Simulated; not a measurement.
# C4KClO6, PBE +U: a self-consistent calculation at fixed positions

Program: an electronic-structure code (development build), plane waves with its own PAW datasets. The cell is a known structure type with other elements put in, then strained and with its atoms displaced. It was generated, and needn't be a real material.

## Input

Lengths are in Å, energies in eV and positions fractional. Keys for the starting density, mixing and convergence are left out.

```yaml
crystal:
  lattice:
    - [4.69543, -0.008921, 0.005511]
    - [-2.355441, 4.094174, 0.00278]
    - [0.009331, 0.010822, 7.973202]
  atoms:
    - { symbol: C, position: [0.335952, 0.669598, 0.292596] }
    - { symbol: C, position: [0.664424, 0.32821, 0.297068] }
    - { symbol: C, position: [0.337758, 0.66231, 0.702966] }
    - { symbol: C, position: [0.653644, 0.324806, 0.707263] }
    - { symbol: K, position: [0.993819, 0.99215, 0.000715] }
    - { symbol: Cl, position: [0.996029, 0.98705, 0.504918] }
    - { symbol: O, position: [0.50122, 0.503813, 0.191568] }
    - { symbol: O, position: [0.995705, 0.500791, 0.184695] }
    - { symbol: O, position: [0.491176, 0.993877, 0.188287] }
    - { symbol: O, position: [0.50295, 0.499077, 0.815378] }
    - { symbol: O, position: [0.489401, 0.996778, 0.815775] }
    - { symbol: O, position: [0.982131, 0.494544, 0.816252] }
kpoints:
  mp_grid: { grid: [5, 5, 3], shift: [0.5, 0.0, 0.0] }
magnetization:
  spin_polarized: false
scf:
  occupations: { method: gaussian, width: 0.0157 }
  lower_state_search: "off"
hamiltonian:
  pseudopotentials: { kind: paw }
  xc: pbe
  hubbard:
    projectors: all-electron-ortho-atomic
    sites: [{ species: C, l: p, u_eff: 2.14 }]
basis:
  ecutwfc: 420
```

## Result

- Free energy: -7000.3710 eV per cell, -583.3643 eV per atom (its zero depends on the PAW datasets)
- Energy extrapolated to zero smearing: -7000.3700 eV per cell
- Valence electrons: 68
- k-points at the start of the run: 38
- Spin: not polarised

Electrons near each atom are the smooth valence density's integral over a sphere (radii in Å: C 1.06, K 1.40, Cl 1.28, O 0.95). The spheres may overlap, only waves up to 11 Å⁻¹ are summed, and the values aren't ionic charges.

| Atom | Electrons |
|---|---|
| C 1 | 3.68 |
| C 2 | 3.57 |
| C 3 | 3.47 |
| C 4 | 3.68 |
| K 5 | 7.90 |
| Cl 6 | 5.97 |
| O 7 | 5.64 |
| O 8 | 5.61 |
| O 9 | 5.64 |
| O 10 | 5.63 |
| O 11 | 5.61 |
| O 12 | 5.58 |

Eigenvalues of the Hubbard occupation matrices (for one spin):

- C 1 2p: 0.34 0.34 0.45
- C 2 2p: 0.33 0.33 0.45
- C 3 2p: 0.32 0.33 0.44
- C 4 2p: 0.33 0.34 0.45

Long-wave Fourier components of the smooth valence density, as its integral over the cell times exp(-iG·r), in electrons:

| h k l | d, Å | Re | Im |
|---|---|---|---|
| 0 0 1 | 7.973 | 11.1 | 0.00 |
| 0 1 0 | 4.090 | -4.14 | 0.82 |
| 1 -1 0 | 4.079 | -4.15 | -1.20 |
| 1 0 0 | 4.066 | -4.58 | 0.51 |
| 0 0 2 | 3.987 | -18.6 | 0.17 |
| 0 1 1 | 3.643 | -0.26 | 0.17 |
| 0 1 -1 | 3.635 | -1.21 | -0.05 |
| 1 -1 1 | 3.632 | -0.39 | 0.12 |
| 1 -1 -1 | 3.630 | -1.46 | -0.48 |
| 1 0 1 | 3.627 | -0.72 | 0.28 |
| 1 0 -1 | 3.617 | -0.06 | 0.20 |
| 0 1 2 | 2.859 | 17.2 | 0.05 |
| 1 -1 2 | 2.852 | 17.0 | 0.02 |
| 1 0 2 | 2.851 | 16.9 | -0.36 |

This state isn't known to be the ground state.
